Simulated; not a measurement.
# Na2MgC2O6, a composed functional: a self-consistent calculation at fixed positions

Program: an electronic-structure code (development build), plane waves with its own PAW datasets. The cell is strained, with displaced atoms. It was generated, and needn't be a real material.

## Input

Lengths are in Å, energies in eV and positions fractional. Keys for the starting density, mixing and convergence are left out.

```yaml
crystal:
  lattice:
    - [2.486425, 4.313944, 0.013127]
    - [-2.507582, 4.326159, -0.022842]
    - [0.046862, -2.886239, 5.512064]
  atoms:
    - { symbol: Na, position: [0.187963, 0.216295, 0.606227] }
    - { symbol: Na, position: [0.809884, 0.777078, 0.393338] }
    - { symbol: Mg, position: [0.00903, 0.991176, 0.004801] }
    - { symbol: C, position: [0.592315, 0.573026, 0.769118] }
    - { symbol: C, position: [0.384564, 0.418826, 0.213125] }
    - { symbol: O, position: [0.805165, 0.289406, 0.770499] }
    - { symbol: O, position: [0.686024, 0.789778, 0.773136] }
    - { symbol: O, position: [0.311081, 0.66545, 0.771985] }
    - { symbol: O, position: [0.193896, 0.709108, 0.224772] }
    - { symbol: O, position: [0.339772, 0.202636, 0.241982] }
    - { symbol: O, position: [0.679379, 0.318236, 0.208602] }
kpoints:
  mp_grid: { grid: [4, 4, 3], shift: [0.0, 0.5, 0.5] }
magnetization:
  spin_polarized: false
scf:
  occupations: { method: fermi_dirac, width: 0.0117 }
  lower_state_search: "off"
hamiltonian:
  pseudopotentials: { kind: paw }
  xc:
    exchange: { pbe: { weight: 1.0, kappa: 1.038, mu: 0.1939 } }
    correlation: pbe
basis:
  ecutwfc: 420
```

## Result

- Free energy: -8792.0164 eV per cell, -799.2742 eV per atom (its zero depends on the PAW datasets)
- Energy extrapolated to zero smearing: -8792.0164 eV per cell
- Valence electrons: 72
- k-points at the start of the run: 24
- Spin: not polarised

Electrons near each atom are the smooth valence density's integral over a sphere (radii in Å: Na 1.40, Mg 1.40, C 1.06, O 0.95). The spheres may overlap, only waves up to 11 Å⁻¹ are summed, and the values aren't ionic charges.

| Atom | Electrons |
|---|---|
| Na 1 | 8.33 |
| Na 2 | 8.32 |
| Mg 3 | 9.57 |
| C 4 | 5.90 |
| C 5 | 5.94 |
| O 6 | 6.00 |
| O 7 | 5.89 |
| O 8 | 6.06 |
| O 9 | 6.03 |
| O 10 | 5.97 |
| O 11 | 5.98 |

Long-wave Fourier components of the smooth valence density, as the integral over the cell of the density times exp(-iG·r), in electrons:

| h k l | d, Å | Re | Im |
|---|---|---|---|
| 0 0 1 | 5.508 | 2.20 | -0.09 |
| 1 0 0 | 4.186 | 3.85 | -0.35 |
| 1 1 -1 | 4.182 | 3.40 | 0.34 |
| 0 1 0 | 4.177 | 1.52 | 0.17 |
| 0 1 -1 | 3.859 | 6.12 | 1.14 |
| 1 1 0 | 3.825 | 6.18 | 1.33 |
| 1 0 -1 | 3.807 | 5.94 | -0.31 |
| 1 0 1 | 3.001 | -0.92 | 0.66 |
| 1 1 -2 | 2.989 | 0.45 | 1.42 |
| 0 1 1 | 2.970 | 2.15 | -0.47 |
| 0 0 2 | 2.754 | -18.0 | -1.21 |
| 0 1 -2 | 2.645 | 28.0 | 0.23 |
| 1 1 1 | 2.622 | 29.9 | 0.82 |
| 1 0 -2 | 2.609 | 26.9 | 0.05 |

This state isn't known to be the ground state.
